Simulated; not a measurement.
# Cu3ZrS4, PBE with spin-orbit coupling: a self-consistent calculation at fixed positions

Program: an electronic-structure code (development build), plane waves with its own PAW datasets. The cell is a known structure type with other elements put in, then strained and with its atoms displaced. It was generated, and needn't be a real material.

## Input

Lengths are in Å, energies in eV and positions fractional. Keys for the starting density, mixing and convergence are left out.

```yaml
crystal:
  lattice:
    - [5.585417, -0.070255, 0.044221]
    - [-0.070255, 5.620023, 0.182163]
    - [0.044221, 0.182163, 5.346253]
  atoms:
    - { symbol: Cu, position: [0.51196, 0.998621, 0.005708], spin: 1, spin_axis: [0.00827, 0.03405, 0.99939] }
    - { symbol: Cu, position: [0.018797, 0.470811, 0.978106], spin: 1, spin_axis: [0.00827, 0.03405, 0.99939] }
    - { symbol: Cu, position: [0.014383, 0.99466, 0.479963], spin: 1, spin_axis: [0.00827, 0.03405, 0.99939] }
    - { symbol: Zr, position: [0.015009, 0.003833, 0.024237] }
    - { symbol: S, position: [0.229398, 0.217578, 0.252697] }
    - { symbol: S, position: [0.228654, 0.758746, 0.764683] }
    - { symbol: S, position: [0.734287, 0.788598, 0.200379] }
    - { symbol: S, position: [0.762972, 0.236426, 0.727928] }
kpoints:
  mp_grid: { grid: [3, 3, 4], shift: [0.0, 0.5, 0.5] }
magnetization:
  noncollinear: true
  spin_orbit: true
scf:
  occupations: { method: fermi_dirac }
hamiltonian:
  pseudopotentials: { kind: paw_fr }
  xc: pbe
basis:
  ecutwfc: 420
```

## Result

- Free energy: -27671.4933 eV per cell, -3458.9367 eV per atom (its zero depends on the PAW datasets)
- Energy extrapolated to zero smearing: -27671.4066 eV per cell
- Valence electrons: 93
- k-points at the start of the run: 36
- Spin: spinor wavefunctions, with every site's spin moment under 0.01 μB

Electrons near each atom are the smooth valence density's integral over a sphere (radii in Å: Cu 1.40, Zr 1.40, S 1.32). The spheres may overlap, only waves up to 11 Å⁻¹ are summed, and the values aren't ionic charges.

| Atom | Electrons |
|---|---|
| Cu 1 | 18.97 |
| Cu 2 | 18.67 |
| Cu 3 | 19.05 |
| Zr 4 | 11.12 |
| S 5 | 5.86 |
| S 6 | 5.50 |
| S 7 | 5.86 |
| S 8 | 5.37 |

Long-wave Fourier components of the smooth valence density, as its integral over the cell times exp(-iG·r), in electrons:

| h k l | d, Å | Re | Im |
|---|---|---|---|
| 0 1 0 | 5.609 | 29.9 | -2.69 |
| 1 0 0 | 5.583 | 27.8 | -3.12 |
| 0 0 1 | 5.337 | 27.5 | -1.66 |
| 1 -1 0 | 4.009 | -7.59 | 4.56 |
| 0 1 1 | 4.002 | -7.29 | -8.56 |
| 1 1 0 | 3.907 | -8.01 | -2.19 |
| 1 0 1 | 3.892 | -8.61 | 0.66 |
| 1 0 -1 | 3.825 | -8.33 | 0.19 |
| 0 1 -1 | 3.744 | -7.78 | 5.43 |
| 1 -1 -1 | 3.261 | -36.5 | 23.2 |
| 1 1 1 | 3.244 | -40.1 | 7.44 |
| 1 -1 1 | 3.153 | -36.3 | -8.05 |
| 1 1 -1 | 3.068 | -37.7 | -5.94 |
| 0 2 0 | 2.805 | 38.2 | 6.01 |

This state isn't known to be the ground state.
